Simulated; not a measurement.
# Os2P4, a composed functional: a self-consistent calculation at fixed positions

Program: an electronic-structure code (development build), plane waves with its own PAW datasets. The cell is strained, with displaced atoms. It was generated, and needn't be a real material.

## Input

Lengths are in Å, energies in eV and positions fractional. Keys for the starting density, mixing and convergence are left out.

```yaml
crystal:
  lattice:
    - [4.945649, -0.011222, -0.048339]
    - [-0.012984, 5.700103, 0.017982]
    - [-0.027654, 0.008891, 2.804388]
  atoms:
    - { symbol: Os, position: [0.002424, 0.017567, 0.054132] }
    - { symbol: Os, position: [0.525826, 0.487808, 0.460685] }
    - { symbol: P, position: [0.182884, 0.396718, 0.015726] }
    - { symbol: P, position: [0.852011, 0.637421, 0.902622] }
    - { symbol: P, position: [0.652515, 0.153637, 0.487135] }
    - { symbol: P, position: [0.33902, 0.854029, 0.464954] }
kpoints:
  mp_grid: { grid: [4, 3, 6], shift: [0.5, 0.0, 0.0] }
magnetization:
  spin_polarized: false
scf:
  occupations: { method: fermi_dirac }
  lower_state_search: "off"
hamiltonian:
  pseudopotentials: { kind: paw }
  xc: { exchange: pbe, correlation: vwn5 }
basis:
  ecutwfc: 420
```

## Result

- Free energy: -26030.2781 eV per cell, -4338.3797 eV per atom (its zero depends on the PAW datasets)
- Energy extrapolated to zero smearing: -26030.2748 eV per cell
- Valence electrons: 52
- k-points at the start of the run: 36
- Spin: not polarised

Electrons near each atom are the smooth valence density's integral over a sphere (radii in Å: Os 1.40, P 1.39). The spheres may overlap, only waves up to 11 Å⁻¹ are summed, and the values aren't ionic charges.

| Atom | Electrons |
|---|---|
| Os 1 | 15.57 |
| Os 2 | 16.17 |
| P 3 | 5.58 |
| P 4 | 5.47 |
| P 5 | 5.85 |
| P 6 | 5.29 |

Long-wave Fourier components of the smooth valence density, as the integral over the cell of the density times exp(-iG·r), in electrons:

| h k l | d, Å | Re | Im |
|---|---|---|---|
| 0 1 0 | 5.700 | -0.98 | -2.10 |
| 1 0 0 | 4.945 | -0.17 | 1.42 |
| 1 -1 0 | 3.744 | 17.7 | -1.83 |
| 1 1 0 | 3.727 | 18.8 | -1.26 |
| 0 2 0 | 2.850 | 16.2 | -0.49 |
| 0 0 1 | 2.804 | -0.49 | -4.77 |
| 0 1 1 | 2.522 | 10.5 | -1.32 |
| 0 1 -1 | 2.510 | 12.2 | 1.13 |
| 1 -2 0 | 2.474 | -2.87 | 3.42 |
| 2 0 0 | 2.472 | 12.2 | -2.36 |
| 1 2 0 | 2.465 | 3.46 | -2.29 |
| 1 0 -1 | 2.460 | 16.6 | -1.34 |
| 1 0 1 | 2.419 | 15.2 | -1.69 |
| 2 -1 0 | 2.272 | 2.75 | 2.85 |

This state isn't known to be the ground state.
